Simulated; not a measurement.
# Pr2Lu2Se6, PBE: a self-consistent calculation at fixed positions

Program: an electronic-structure code (development build), plane waves with its own PAW datasets. The cell is disordered. It was generated, and needn't be a real material.

## Input

Lengths are in Å, energies in eV and positions fractional. Keys for the starting density, mixing and convergence are left out.

```yaml
crystal:
  lattice:
    - [5.837866, -0.102645, 0.929476]
    - [-1.235774, 5.9927, 0.628387]
    - [-0.73795, -1.612684, 7.753329]
  atoms:
    - { symbol: Pr, position: [0.438606, 0.6371, 0.052915] }
    - { symbol: Pr, position: [0.244039, 0.085958, 0.85912] }
    - { symbol: Lu, position: [0.221076, 0.838752, 0.435832] }
    - { symbol: Lu, position: [0.730392, 0.940303, 0.633551] }
    - { symbol: Se, position: [0.942105, 0.625063, 0.918102] }
    - { symbol: Se, position: [0.760482, 0.214155, 0.967817] }
    - { symbol: Se, position: [0.361615, 0.523241, 0.667727] }
    - { symbol: Se, position: [0.93307, 0.018159, 0.194967] }
    - { symbol: Se, position: [0.101488, 0.322503, 0.427291] }
    - { symbol: Se, position: [0.642214, 0.508955, 0.397016] }
kpoints:
  mp_grid: { grid: [3, 3, 3], shift: [0.0, 0.5, 0.0] }
magnetization:
  spin_polarized: false
scf:
  occupations: { method: fermi_dirac }
  lower_state_search: "off"
hamiltonian:
  pseudopotentials: { kind: paw }
  xc: pbe
basis:
  ecutwfc: 420
```

## Result

- Free energy: -76152.4456 eV per cell, -7615.2446 eV per atom (its zero depends on the PAW datasets)
- Energy extrapolated to zero smearing: -76151.9064 eV per cell
- Valence electrons: 172
- k-points at the start of the run: 14
- Spin: not polarised

Electrons near each atom are the smooth valence density's integral over a sphere (radii in Å: Pr 1.40, Lu 1.40, Se 1.40). The spheres may overlap, only waves up to 11 Å⁻¹ are summed, and the values aren't ionic charges.

| Atom | Electrons |
|---|---|
| Pr 1 | 10.39 |
| Pr 2 | 10.43 |
| Lu 3 | 22.75 |
| Lu 4 | 22.73 |
| Se 5 | 14.98 |
| Se 6 | 15.00 |
| Se 7 | 15.03 |
| Se 8 | 14.95 |
| Se 9 | 14.94 |
| Se 10 | 14.86 |

Long-wave Fourier components of the smooth valence density, as its integral over the cell times exp(-iG·r), in electrons:

| h k l | d, Å | Re | Im |
|---|---|---|---|
| 0 0 1 | 7.918 | -19.3 | 6.91 |
| 0 1 0 | 6.014 | 7.01 | 14.1 |
| 1 0 0 | 5.786 | 13.0 | 3.41 |
| 0 1 -1 | 4.954 | 1.17 | -14.3 |
| 1 0 1 | 4.789 | 2.33 | 6.54 |
| 1 -1 0 | 4.647 | 9.05 | 19.8 |
| 0 1 1 | 4.640 | -5.02 | -13.3 |
| 1 0 -1 | 4.563 | 13.8 | 32.1 |
| 1 -1 1 | 4.181 | -20.3 | -15.0 |
| 0 0 2 | 3.959 | 28.9 | 16.6 |
| 1 -1 -1 | 3.854 | 0.67 | -6.99 |
| 1 1 0 | 3.814 | 30.0 | 3.12 |
| 1 1 -1 | 3.450 | 24.7 | 28.0 |
| 1 1 1 | 3.424 | -26.3 | -18.0 |

This state isn't known to be the ground state.
